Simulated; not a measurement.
# In2Br6Sn, a composed functional: a self-consistent calculation at fixed positions

Program: an electronic-structure code (development build), plane waves with its own PAW datasets. The cell is a crystal's, with a point defect. It was generated, and needn't be a real material.

## Input

Lengths are in Å, energies in eV and positions fractional. Keys for the starting density, mixing and convergence are left out.

```yaml
crystal:
  lattice:
    - [3.476941, 5.977197, -0.008118]
    - [3.4777, -5.977635, 0.035542]
    - [2.252808, 0.023205, -6.340563]
  atoms:
    - { symbol: In, position: [0.151358, 0.815996, 0.527436] }
    - { symbol: In, position: [0.817379, 0.16625, 0.49399] }
    - { symbol: Br, position: [0.576863, 0.932276, 0.259469] }
    - { symbol: Br, position: [0.061078, 0.423486, 0.736801] }
    - { symbol: Br, position: [0.454853, 0.074134, 0.732296] }
    - { symbol: Br, position: [0.925588, 0.573844, 0.294341] }
    - { symbol: Br, position: [0.778815, 0.780111, 0.735107] }
    - { symbol: Br, position: [0.221996, 0.200901, 0.251246] }
    - { symbol: Sn, position: [0.08795, 0.067502, 0.927367] }
kpoints:
  mp_grid: { grid: [3, 3, 3], shift: [0.5, 0.0, 0.5] }
magnetization:
  spin_polarized: false
scf:
  occupations: { method: fermi_dirac }
  lower_state_search: "off"
hamiltonian:
  pseudopotentials: { kind: paw }
  xc: { exchange: r2scan, correlation: pbe }
total_charge: 1
basis:
  ecutwfc: 500
```

## Result

- Free energy: -34026.9667 eV per cell, -3780.7741 eV per atom (its zero depends on the PAW datasets)
- Energy extrapolated to zero smearing: -34026.9005 eV per cell
- Valence electrons: 81
- k-points at the start of the run: 14
- Spin: not polarised

Electrons near each atom are the smooth valence density's integral over a sphere (radii in Å: In 1.40, Br 1.40, Sn 1.40). The spheres may overlap, only waves up to 11 Å⁻¹ are summed, and the values aren't ionic charges.

| Atom | Electrons |
|---|---|
| In 1 | 11.40 |
| In 2 | 11.40 |
| Br 3 | 6.10 |
| Br 4 | 6.20 |
| Br 5 | 6.26 |
| Br 6 | 6.17 |
| Br 7 | 6.16 |
| Br 8 | 6.14 |
| Sn 9 | 12.08 |

Long-wave Fourier components of the smooth valence density, as its integral over the cell times exp(-iG·r), in electrons:

| h k l | d, Å | Re | Im |
|---|---|---|---|
| 0 0 1 | 6.349 | -14.9 | 6.70 |
| 1 -1 0 | 5.977 | -3.69 | -2.31 |
| 0 1 0 | 5.759 | 23.0 | -4.23 |
| 1 0 0 | 5.747 | 22.2 | -3.50 |
| 1 0 1 | 5.064 | -0.31 | -2.11 |
| 0 1 1 | 5.047 | -0.24 | -1.10 |
| 1 -1 1 | 4.368 | 21.9 | 3.07 |
| 1 -1 -1 | 4.336 | 19.2 | -3.05 |
| 0 1 -1 | 3.762 | 1.13 | -8.11 |
| 1 0 -1 | 3.748 | -4.17 | -10.5 |
| 1 1 1 | 3.412 | -9.48 | -6.17 |
| 1 -2 0 | 3.410 | -6.31 | 2.64 |
| 2 -1 0 | 3.402 | -7.87 | -8.50 |
| 1 1 0 | 3.281 | 1.63 | -4.59 |

This state isn't known to be the ground state.
